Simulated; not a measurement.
# Nb3Mn3Ge3, r2SCAN: a self-consistent calculation at fixed positions

Program: an electronic-structure code (development build), plane waves with its own PAW datasets. The cell is a slab in vacuum. It was generated, and needn't be a real material.

## Input

Lengths are in Å, energies in eV and positions fractional. Keys for the starting density, mixing and convergence are left out.

```yaml
crystal:
  lattice:
    - [6.392126, 0.0, 0.0]
    - [-3.186381, -5.559003, 0.0]
    - [0.0, 0.0, 18.81921804]
  atoms:
    - { symbol: Nb, position: [0.999021, 0.58506, 0.45217878] }
    - { symbol: Nb, position: [0.416733, 0.410223, 0.4520603] }
    - { symbol: Nb, position: [0.584809, 0.008772, 0.45166595] }
    - { symbol: Mn, position: [0.001723, 0.260074, 0.54753103] }
    - { symbol: Mn, position: [0.738317, 0.742163, 0.54692548] }
    - { symbol: Mn, position: [0.26028, 0.010729, 0.54833405] }
    - { symbol: Ge, position: [0.659224, 0.339419, 0.54805817] }
    - { symbol: Ge, position: [0.335819, 0.661473, 0.54484382] }
    - { symbol: Ge, position: [0.984663, 0.990427, 0.45424384] }
kpoints:
  mp_grid: { grid: [3, 3, 1], shift: [0.0, 0.5, 0.0] }
magnetization:
  spin_polarized: false
scf:
  occupations: { method: fermi_dirac, width: 0.097 }
  lower_state_search: "off"
hamiltonian:
  pseudopotentials: { kind: paw }
  xc: r2scan
efield:
  axis: 3
  dipole_correction: true
basis:
  ecutwfc: 500
```

## Result

- Free energy: -38300.0189 eV per cell, -4255.5577 eV per atom (its zero depends on the PAW datasets)
- Energy extrapolated to zero smearing: -38299.7783 eV per cell
- Valence electrons: 126
- k-points at the start of the run: 5
- Spin: not polarised

Electrons near each atom are the smooth valence density's integral over a sphere (radii in Å: Nb 1.40, Mn 1.40, Ge 1.40). The spheres may overlap, only waves up to 11 Å⁻¹ are summed, and the values aren't ionic charges.

| Atom | Electrons |
|---|---|
| Nb 1 | 11.18 |
| Nb 2 | 11.20 |
| Nb 3 | 11.19 |
| Mn 4 | 14.53 |
| Mn 5 | 14.61 |
| Mn 6 | 14.51 |
| Ge 7 | 13.41 |
| Ge 8 | 13.38 |
| Ge 9 | 13.34 |

Long-wave Fourier components of the smooth valence density, as its integral over the cell times exp(-iG·r), in electrons:

| h k l | d, Å | Re | Im |
|---|---|---|---|
| 0 0 1 | 18.819 | -119 | 5.81 |
| 0 0 2 | 9.410 | 98.9 | -11.3 |
| 0 0 3 | 6.273 | -70.6 | 16.0 |
| 0 1 0 | 5.559 | 3.56 | -0.96 |
| 1 0 0 | 5.546 | 3.10 | 1.02 |
| 1 -1 0 | 5.537 | 6.25 | -0.46 |
| 0 1 1 | 5.331 | -2.96 | -0.82 |
| 0 1 -1 | 5.331 | -3.87 | 2.47 |
| 1 0 1 | 5.319 | -2.61 | -2.57 |
| 1 0 -1 | 5.319 | -3.43 | 0.72 |
| 1 -1 1 | 5.312 | -5.92 | -0.35 |
| 1 -1 -1 | 5.312 | -6.10 | 1.04 |
| 0 1 2 | 4.786 | 2.16 | 2.70 |
| 0 1 -2 | 4.786 | 3.79 | -3.60 |

This state isn't known to be the ground state.
